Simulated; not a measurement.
# Lu2Si2Al, r2SCAN: a self-consistent calculation at fixed positions

Program: an electronic-structure code (development build), plane waves with its own PAW datasets. The cell is a known structure type with other elements put in, at an estimated volume, with no exact symmetry. It was generated, and needn't be a real material.

## Input

Lengths are in Å, energies in eV and positions fractional. Keys for the starting density, mixing and convergence are left out.

```yaml
crystal:
  lattice:
    - [-0.02105033, -0.00159448, 3.99306965]
    - [4.13715298, -2.8388586, 1.97552401]
    - [4.15667485, 2.83658592, -2.01980232]
  atoms:
    - { symbol: Lu, position: [0.514804, 0.703365, 0.718888] }
    - { symbol: Lu, position: [0.497708, 0.291677, 0.291814] }
    - { symbol: Si, position: [0.815394, 0.710178, 0.313198] }
    - { symbol: Si, position: [0.226023, 0.284842, 0.705805] }
    - { symbol: Al, position: [0.997412, 0.00532, 0.004419] }
kpoints:
  mp_grid: { grid: [6, 4, 4], shift: [0.0, 0.5, 0.0] }
magnetization:
  spin_polarized: false
scf:
  occupations: { method: fermi_dirac, width: 0.0551 }
  lower_state_search: "off"
hamiltonian:
  pseudopotentials: { kind: paw }
  xc: r2scan
basis:
  ecutwfc: 500
```

## Result

- Free energy: -31309.5464 eV per cell, -6261.9093 eV per atom (its zero depends on the PAW datasets)
- Energy extrapolated to zero smearing: -31309.5347 eV per cell
- Valence electrons: 61
- k-points at the start of the run: 48
- Spin: not polarised

Electrons near each atom are the smooth valence density's integral over a sphere (radii in Å: Lu 1.40, Si 1.40, Al 1.40). The spheres may overlap, only waves up to 11 Å⁻¹ are summed, and the values aren't ionic charges.

| Atom | Electrons |
|---|---|
| Lu 1 | 22.97 |
| Lu 2 | 22.97 |
| Si 3 | 3.62 |
| Si 4 | 3.64 |
| Al 5 | 2.18 |

Long-wave Fourier components of the smooth valence density, as its integral over the cell times exp(-iG·r), in electrons:

| h k l | d, Å | Re | Im |
|---|---|---|---|
| 0 1 0 | 4.684 | -11.1 | -0.25 |
| 0 0 1 | 4.682 | -9.58 | 0.37 |
| 0 1 1 | 4.147 | -29.7 | 0.37 |
| 1 0 -1 | 3.613 | 8.13 | 0.24 |
| 1 1 0 | 3.583 | 5.98 | 0.19 |
| 1 1 -1 | 3.267 | -34.5 | -0.40 |
| 1 0 0 | 3.264 | -34.5 | 1.33 |
| 0 1 -1 | 2.837 | 31.9 | 1.49 |
| 1 0 -2 | 2.576 | 27.7 | 0.76 |
| 1 -1 -1 | 2.576 | 26.7 | -0.57 |
| 1 2 0 | 2.556 | 27.5 | -0.25 |
| 1 1 1 | 2.554 | 28.3 | -1.68 |
| 0 2 1 | 2.486 | 21.3 | -0.06 |
| 0 1 2 | 2.485 | 19.9 | -1.01 |

This state isn't known to be the ground state.
